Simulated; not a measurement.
# Al2F10Mn2, r2SCAN: a self-consistent calculation at fixed positions

Program: an electronic-structure code (development build), plane waves with its own PAW datasets. The cell is a slab in vacuum. It was generated, and needn't be a real material.

## Input

Lengths are in Å, energies in eV and positions fractional. Keys for the starting density, mixing and convergence are left out.

```yaml
crystal:
  lattice:
    - [9.797475, 0.0, 0.0]
    - [0.088483, 7.006806, 0.0]
    - [0.0, 0.0, 19.14086541]
  atoms:
    - { symbol: Al, position: [0.754935, 0.382597, 0.4465049] }
    - { symbol: Al, position: [0.269186, 0.275066, 0.55592395] }
    - { symbol: F, position: [0.90034, 0.505928, 0.48900434] }
    - { symbol: F, position: [0.119568, 0.156629, 0.48732192] }
    - { symbol: F, position: [0.605461, 0.508927, 0.4891996] }
    - { symbol: F, position: [0.374078, 0.197871, 0.49686134] }
    - { symbol: F, position: [0.762385, 0.174209, 0.50784253] }
    - { symbol: F, position: [0.270993, 0.477694, 0.49213874] }
    - { symbol: F, position: [0.880699, 0.906766, 0.51897867] }
    - { symbol: F, position: [0.109268, 0.77976, 0.47313765] }
    - { symbol: F, position: [0.603627, 0.878947, 0.51789735] }
    - { symbol: F, position: [0.383753, 0.783288, 0.46855809] }
    - { symbol: Mn, position: [0.006547, 0.658016, 0.54502223] }
    - { symbol: Mn, position: [0.513727, 0.008214, 0.44407606] }
kpoints:
  mp_grid: { grid: [2, 3, 1], shift: [0.0, 0.0, 0.0] }
magnetization:
  spin_polarized: false
scf:
  occupations: { method: fermi_dirac }
  lower_state_search: "off"
hamiltonian:
  pseudopotentials: { kind: paw }
  xc: r2scan
efield:
  axis: 3
  dipole_correction: true
basis:
  ecutwfc: 500
```

## Result

- Free energy: -16972.5705 eV per cell, -1212.3265 eV per atom (its zero depends on the PAW datasets)
- Energy extrapolated to zero smearing: -16972.2238 eV per cell
- Valence electrons: 106
- k-points at the start of the run: 4
- Spin: not polarised

Electrons near each atom are the smooth valence density's integral over a sphere (radii in Å: Al 1.40, F 0.96, Mn 1.40). The spheres may overlap, only waves up to 11 Å⁻¹ are summed, and the values aren't ionic charges.

| Atom | Electrons |
|---|---|
| Al 1 | 2.44 |
| Al 2 | 3.11 |
| F 3 | 6.78 |
| F 4 | 6.59 |
| F 5 | 6.66 |
| F 6 | 6.81 |
| F 7 | 6.66 |
| F 8 | 6.67 |
| F 9 | 6.55 |
| F 10 | 6.58 |
| F 11 | 6.60 |
| F 12 | 6.55 |
| Mn 13 | 14.24 |
| Mn 14 | 13.96 |

Long-wave Fourier components of the smooth valence density, as the integral over the cell of the density times exp(-iG·r), in electrons:

| h k l | d, Å | Re | Im |
|---|---|---|---|
| 0 0 1 | 19.141 | -103 | -3.53 |
| 1 0 0 | 9.797 | -0.41 | -0.87 |
| 0 0 2 | 9.570 | 94.3 | 6.58 |
| 1 0 1 | 8.721 | -1.43 | 9.01 |
| 1 0 -1 | 8.721 | 1.63 | -7.40 |
| 0 1 0 | 7.007 | 6.60 | 11.0 |
| 1 0 2 | 6.846 | 4.11 | -15.8 |
| 1 0 -2 | 6.846 | -2.64 | 14.5 |
| 0 1 1 | 6.580 | -7.96 | -14.8 |
| 0 1 -1 | 6.580 | -4.16 | -6.09 |
| 0 0 3 | 6.380 | -81.8 | -8.78 |
| 1 1 0 | 5.734 | -17.7 | 13.9 |
| 1 -1 0 | 5.665 | -16.8 | -7.28 |
| 0 1 2 | 5.654 | 8.10 | 16.9 |

This state isn't known to be the ground state. Spin polarisation was switched off, and a magnetic state may lie much lower.
